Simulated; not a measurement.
# Pa, PBE: a self-consistent calculation at fixed positions

Program: an electronic-structure code (development build), plane waves with its own PAW datasets. The cell is a known structure type with other elements put in, then strained and with its atoms displaced. It was generated, and needn't be a real material.

## Input

Lengths are in Å, energies in eV and positions fractional. Keys for the starting density, mixing and convergence are left out.

```yaml
crystal:
  lattice:
    - [-0.053058, 2.401251, 2.395864]
    - [2.28456, 0.054219, 2.288587]
    - [2.356564, 2.365977, -0.017784]
  atoms:
    - { symbol: Pa, position: [0.993882, 0.010001, 0.034854] }
kpoints:
  mp_grid: { grid: [6, 7, 7], shift: [0.0, 0.0, 0.0] }
magnetization:
  spin_polarized: false
scf:
  occupations: { method: fermi_dirac }
  lower_state_search: "off"
hamiltonian:
  pseudopotentials: { kind: paw }
  xc: pbe
basis:
  ecutwfc: 420
```

## Result

- Free energy: -13647.8081 eV per cell, -13647.8081 eV per atom (its zero depends on the PAW datasets)
- Energy extrapolated to zero smearing: -13647.7687 eV per cell
- Valence electrons: 13
- k-points at the start of the run: 148
- Spin: not polarised

Electrons near each atom are the smooth valence density's integral over a sphere (radii in Å: Pa 1.40). The spheres may overlap, only waves up to 11 Å⁻¹ are summed, and the values aren't ionic charges.

| Atom | Electrons |
|---|---|
| Pa 1 | 9.94 |

Long-wave Fourier components of the smooth valence density, as its integral over the cell times exp(-iG·r), in electrons:

| h k l | d, Å | Re | Im |
|---|---|---|---|
| 1 0 0 | 2.790 | 4.04 | 0.15 |
| 0 0 1 | 2.735 | 3.78 | -0.84 |
| 1 1 1 | 2.707 | 3.67 | -0.91 |
| 0 1 0 | 2.625 | 3.51 | -0.22 |
| 1 0 1 | 2.355 | 2.64 | -0.48 |
| 1 1 0 | 2.347 | 2.66 | -0.06 |
| 0 1 1 | 2.345 | 2.54 | -0.74 |
| 1 0 -1 | 1.705 | 0.79 | 0.21 |
| 2 1 1 | 1.695 | 0.77 | -0.16 |
| 1 1 2 | 1.670 | 0.65 | -0.32 |
| 1 -1 0 | 1.654 | 0.68 | 0.07 |
| 0 1 -1 | 1.632 | 0.61 | 0.10 |
| 1 2 1 | 1.616 | 0.54 | -0.17 |
| 2 1 0 | 1.451 | 0.11 | 0.00 |

This state isn't known to be the ground state.
